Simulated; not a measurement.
# TbRhIn5, PBE: a self-consistent calculation at fixed positions

Program: an electronic-structure code (development build), plane waves with its own PAW datasets. The cell is strained, with displaced atoms. It was generated, and needn't be a real material.

## Input

Lengths are in Å, energies in eV and positions fractional. Keys for the starting density, mixing and convergence are left out.

```yaml
crystal:
  lattice:
    - [4.675749, 0.055584, 0.008209]
    - [0.055584, 4.802987, 0.025884]
    - [0.013272, 0.041848, 7.646082]
  atoms:
    - { symbol: Tb, position: [0.013746, 0.029944, 0.001198] }
    - { symbol: Rh, position: [0.999903, 0.990675, 0.51123] }
    - { symbol: In, position: [0.492725, 0.503258, 0.011488] }
    - { symbol: In, position: [0.995137, 0.491813, 0.294653] }
    - { symbol: In, position: [0.507629, 0.995929, 0.306274] }
    - { symbol: In, position: [0.987322, 0.494952, 0.696662] }
    - { symbol: In, position: [0.506599, 0.010026, 0.686685] }
kpoints:
  mp_grid: { grid: [4, 4, 3], shift: [0.0, 0.5, 0.0] }
magnetization:
  spin_polarized: false
scf:
  occupations: { method: fermi_dirac }
  lower_state_search: "off"
hamiltonian:
  pseudopotentials: { kind: paw }
  xc: pbe
basis:
  ecutwfc: 420
```

## Result

- Free energy: -44333.7557 eV per cell, -6333.3937 eV per atom (its zero depends on the PAW datasets)
- Energy extrapolated to zero smearing: -44333.3204 eV per cell
- Valence electrons: 101
- k-points at the start of the run: 24
- Spin: not polarised

Electrons near each atom are the smooth valence density's integral over a sphere (radii in Å: Tb 1.40, Rh 1.40, In 1.40). The spheres may overlap, only waves up to 11 Å⁻¹ are summed, and the values aren't ionic charges.

| Atom | Electrons |
|---|---|
| Tb 1 | 16.87 |
| Rh 2 | 16.25 |
| In 3 | 11.44 |
| In 4 | 11.45 |
| In 5 | 11.48 |
| In 6 | 11.46 |
| In 7 | 11.51 |

Long-wave Fourier components of the smooth valence density, as the integral over the cell of the density times exp(-iG·r), in electrons:

| h k l | d, Å | Re | Im |
|---|---|---|---|
| 0 0 1 | 7.646 | -2.45 | -0.25 |
| 0 1 0 | 4.802 | 18.8 | -3.05 |
| 1 0 0 | 4.675 | 18.9 | 0.25 |
| 0 1 1 | 4.086 | -9.38 | -1.39 |
| 0 1 -1 | 4.047 | -10.4 | -4.35 |
| 1 0 1 | 3.994 | -7.63 | -0.81 |
| 1 0 -1 | 3.982 | -6.82 | -3.73 |
| 0 0 2 | 3.823 | 7.26 | -4.69 |
| 1 1 0 | 3.389 | -0.98 | -3.10 |
| 1 -1 0 | 3.311 | -0.66 | 1.36 |
| 1 1 1 | 3.110 | 18.1 | -3.19 |
| 1 1 -1 | 3.087 | 18.9 | -4.06 |
| 1 -1 -1 | 3.044 | 17.4 | 1.90 |
| 1 -1 1 | 3.033 | 19.9 | 2.63 |

This state isn't known to be the ground state. Spin polarisation was switched off, and a magnetic state may lie much lower.
